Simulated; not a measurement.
# Fe2O4, PBE +U: a self-consistent calculation at fixed positions

Program: an electronic-structure code (development build), plane waves with its own PAW datasets. The cell is a known structure type with other elements put in, at an estimated volume. It was generated, and needn't be a real material.

## Input

Lengths are in Å, energies in eV and positions fractional. Keys for the starting density, mixing and convergence are left out.

```yaml
crystal:
  lattice:
    - [4.58794395, 0.0, 0.0]
    - [0.0, 4.58794395, 0.0]
    - [0.0, 0.0, 3.01589265]
  atoms:
    - { symbol: Fe, position: [0.0, 0.0, 0.0], spin: 4.0 }
    - { symbol: Fe, position: [0.5, 0.5, 0.5], spin: 4.0 }
    - { symbol: O, position: [0.304, 0.304, 0.0] }
    - { symbol: O, position: [0.696, 0.696, 0.0] }
    - { symbol: O, position: [0.804, 0.196, 0.5] }
    - { symbol: O, position: [0.196, 0.804, 0.5] }
kpoints:
  mp_grid: { grid: [4, 4, 6], shift: [0.5, 0.5, 0.0] }
magnetization:
  spin_polarized: true
scf:
  occupations: { method: fermi_dirac }
hamiltonian:
  pseudopotentials: { kind: paw }
  xc: pbe
  hubbard:
    sites: [{ species: Fe, l: d, u_eff: 6.4 }]
    projectors: all-electron-ortho-atomic
basis:
  ecutwfc: 420
```

## Result

- Free energy: -11220.4432 eV per cell, -1870.0739 eV per atom (its zero depends on the PAW datasets)
- Energy extrapolated to zero smearing: -11220.4112 eV per cell
- Valence electrons: 56
- k-points at the start of the run: 12
- Spin: collinear
- Total spin moment of the cell: about 8.2 μB

Electrons near each atom are the smooth valence density's integral over a sphere (radii in Å: Fe 1.40, O 0.95). The spheres may overlap, only waves up to 11 Å⁻¹ are summed, and the values aren't ionic charges. The spin moments are the program's own, from other spheres that don't overlap.

| Atom | Electrons | Spin moment, μB |
|---|---|---|
| Fe 1 | 15.98 | 3.77 |
| Fe 2 | 15.98 | 3.77 |
| O 3 | 5.64 | -0.04 |
| O 4 | 5.64 | -0.04 |
| O 5 | 5.64 | -0.04 |
| O 6 | 5.64 | -0.04 |

Long-wave Fourier components of the smooth valence density, as its integral over the cell times exp(-iG·r), in electrons:

| h k l | d, Å | Re | Im |
|---|---|---|---|
| 1 1 0 | 3.244 | 25.0 | 0.00 |
| 1 -1 0 | 3.244 | 25.0 | 0.00 |
| 0 1 1 | 2.520 | 14.7 | 0.00 |
| 0 1 -1 | 2.520 | 14.7 | 0.00 |
| 1 0 1 | 2.520 | 14.7 | 0.00 |
| 1 0 -1 | 2.520 | 14.7 | 0.00 |
| 0 2 0 | 2.294 | 7.68 | 0.00 |
| 2 0 0 | 2.294 | 7.68 | 0.00 |
| 1 1 1 | 2.209 | -12.1 | 0.00 |
| 1 1 -1 | 2.209 | -12.1 | 0.00 |
| 1 -1 1 | 2.209 | 12.1 | 0.00 |
| 1 -1 -1 | 2.209 | 12.1 | 0.00 |
| 1 2 0 | 2.052 | 7.39 | 0.00 |
| 1 -2 0 | 2.052 | -7.39 | 0.00 |

This state isn't known to be the ground state.
